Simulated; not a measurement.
# Co2O2, PBE +U: a self-consistent calculation at fixed positions

Program: an electronic-structure code (development build), plane waves with its own PAW datasets. The cell is a known structure type with other elements put in, at an estimated volume. It was generated, and needn't be a real material.

## Input

Lengths are in Å, energies in eV and positions fractional. Keys for the starting density, mixing and convergence are left out.

```yaml
crystal:
  lattice:
    - [4.36536365, 2.18268182, 2.18268182]
    - [2.18268182, 4.36536365, 2.18268182]
    - [2.18268182, 2.18268182, 4.36536365]
  atoms:
    - { symbol: Co, position: [0.0, 0.0, 0.0], spin: 3.0 }
    - { symbol: Co, position: [0.5, 0.5, 0.5], spin: -3.0 }
    - { symbol: O, position: [0.25, 0.25, 0.25] }
    - { symbol: O, position: [0.75, 0.75, 0.75] }
kpoints:
  mp_grid: { grid: [7, 7, 7], shift: [0.0, 0.0, 0.0] }
magnetization:
  spin_polarized: true
scf:
  occupations: { method: fermi_dirac, width: 0.0147 }
hamiltonian:
  pseudopotentials: { kind: paw }
  xc: pbe
  hubbard:
    projectors: all-electron-ortho-atomic
    sites: [{ species: Co, l: d, u_eff: 4.2 }]
basis:
  ecutwfc: 420
```

## Result

- Free energy: -11382.7035 eV per cell, -2845.6759 eV per atom (its zero depends on the PAW datasets)
- Energy extrapolated to zero smearing: -11382.7035 eV per cell
- Valence electrons: 46
- k-points at the start of the run: 44
- Spin: collinear
- Total spin moment of the cell: about 0.0 μB

Electrons near each atom are the smooth valence density's integral over a sphere (radii in Å: Co 1.39, O 0.95). The spheres may overlap, only waves up to 11 Å⁻¹ are summed, and the values aren't ionic charges. The spin moments are the program's own, from other spheres that don't overlap.

| Atom | Electrons | Spin moment, μB |
|---|---|---|
| Co 1 | 16.20 | 2.59 |
| Co 2 | 16.20 | -2.59 |
| O 3 | 5.73 | 0.00 |
| O 4 | 5.73 | 0.00 |

Long-wave Fourier components of the smooth valence density, as its integral over the cell times exp(-iG·r), in electrons:

| h k l | d, Å | Re | Im |
|---|---|---|---|
| 0 1 1 | 2.520 | 14.8 | 0.00 |
| 1 0 1 | 2.520 | 14.8 | 0.00 |
| 1 1 0 | 2.520 | 14.8 | 0.00 |
| 2 2 2 | 2.520 | 14.8 | 0.00 |
| 1 1 2 | 2.183 | 27.2 | 0.00 |
| 1 2 1 | 2.183 | 27.2 | 0.00 |
| 2 1 1 | 2.183 | 27.2 | 0.00 |
| 0 1 -1 | 1.543 | 18.4 | 0.00 |
| 1 0 -1 | 1.543 | 18.4 | 0.00 |
| 1 -1 0 | 1.543 | 18.4 | 0.00 |
| 3 2 3 | 1.543 | 18.8 | 0.00 |
| 3 3 2 | 1.543 | 18.8 | 0.00 |
| 2 3 3 | 1.543 | 18.8 | 0.00 |
| 0 0 2 | 1.316 | 9.19 | 0.00 |

This state isn't known to be the ground state.
